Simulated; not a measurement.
# Rb2Li2Cr2O8, RPBE +U: a self-consistent calculation at fixed positions

Program: an electronic-structure code (development build), plane waves with its own PAW datasets. The cell is a known structure type with other elements put in, at an estimated volume. It was generated, and needn't be a real material.

## Input

Lengths are in Å, energies in eV and positions fractional. Keys for the starting density, mixing and convergence are left out.

```yaml
crystal:
  lattice:
    - [5.50232179, 0.0, 0.0]
    - [-2.75116089, 4.76515475, 0.0]
    - [0.0, 0.0, 9.29499722]
  atoms:
    - { symbol: Rb, position: [0.0, 0.0, 0.0], spin: 0.0 }
    - { symbol: Rb, position: [0.0, 0.0, 0.5], spin: 0.0 }
    - { symbol: Li, position: [0.3333, 0.6667, 0.184], spin: 0.0 }
    - { symbol: Li, position: [0.6667, 0.3333, 0.684], spin: 0.0 }
    - { symbol: Cr, position: [0.3333, 0.6667, 0.794], spin: 3.0 }
    - { symbol: Cr, position: [0.6667, 0.3333, 0.294], spin: 3.0 }
    - { symbol: O, position: [0.3333, 0.6667, 0.9721], spin: 0.0 }
    - { symbol: O, position: [0.6667, 0.3333, 0.4721], spin: 0.0 }
    - { symbol: O, position: [0.3922, 0.3537, 0.2372], spin: 0.0 }
    - { symbol: O, position: [0.6463, 0.0385, 0.2372], spin: 0.0 }
    - { symbol: O, position: [0.9615, 0.6078, 0.2372], spin: 0.0 }
    - { symbol: O, position: [0.3537, 0.3922, 0.7372], spin: 0.0 }
    - { symbol: O, position: [0.0385, 0.6463, 0.7372], spin: 0.0 }
    - { symbol: O, position: [0.6078, 0.9615, 0.7372], spin: 0.0 }
kpoints:
  mp_grid: { grid: [4, 4, 2], shift: [0.0, 0.0, 0.0] }
magnetization:
  spin_polarized: true
scf:
  occupations: { method: gaussian, width: 0.0373 }
  lower_state_search: "off"
hamiltonian:
  pseudopotentials: { kind: paw }
  xc: rpbe
  hubbard:
    projectors: all-electron-ortho-atomic
    sites: [{ species: Cr, l: d, u_eff: 6.8 }]
basis:
  ecutwfc: 420
```

## Result

- Free energy: -18270.2293 eV per cell, -1305.0164 eV per atom (its zero depends on the PAW datasets)
- Energy extrapolated to zero smearing: -18270.2293 eV per cell
- Valence electrons: 100
- k-points at the start of the run: 14
- Spin: collinear, with every site's spin moment under 0.01 μB

Electrons near each atom are the smooth valence density's integral over a sphere (radii in Å: Rb 1.40, Li 1.40, Cr 1.40, O 0.95). The spheres may overlap, only waves up to 11 Å⁻¹ are summed, and the values aren't ionic charges.

| Atom | Electrons |
|---|---|
| Rb 1 | 7.46 |
| Rb 2 | 7.46 |
| Li 3 | 3.46 |
| Li 4 | 3.46 |
| Cr 5 | 16.70 |
| Cr 6 | 16.70 |
| O 7 | 5.71 |
| O 8 | 5.71 |
| O 9 | 5.71 |
| O 10 | 5.71 |
| O 11 | 5.71 |
| O 12 | 5.71 |
| O 13 | 5.71 |
| O 14 | 5.71 |

Long-wave Fourier components of the smooth valence density, as its integral over the cell times exp(-iG·r), in electrons:

| h k l | d, Å | Re | Im |
|---|---|---|---|
| 0 1 0 | 4.765 | -11.0 | 0.00 |
| 1 0 0 | 4.765 | -11.0 | 0.00 |
| 1 -1 0 | 4.765 | -11.0 | 0.00 |
| 0 0 2 | 4.647 | -31.8 | 6.99 |
| 0 1 1 | 4.240 | -20.6 | 15.4 |
| 0 1 -1 | 4.240 | 20.6 | 15.4 |
| 1 0 1 | 4.240 | 20.6 | -15.4 |
| 1 0 -1 | 4.240 | -20.6 | -15.4 |
| 1 -1 1 | 4.240 | -20.6 | 15.4 |
| 1 -1 -1 | 4.240 | 20.6 | 15.4 |
| 0 1 2 | 3.327 | 18.4 | -4.65 |
| 0 1 -2 | 3.327 | 18.4 | 4.65 |
| 1 0 2 | 3.327 | 18.4 | -4.65 |
| 1 0 -2 | 3.327 | 18.4 | 4.65 |

This state isn't known to be the ground state.
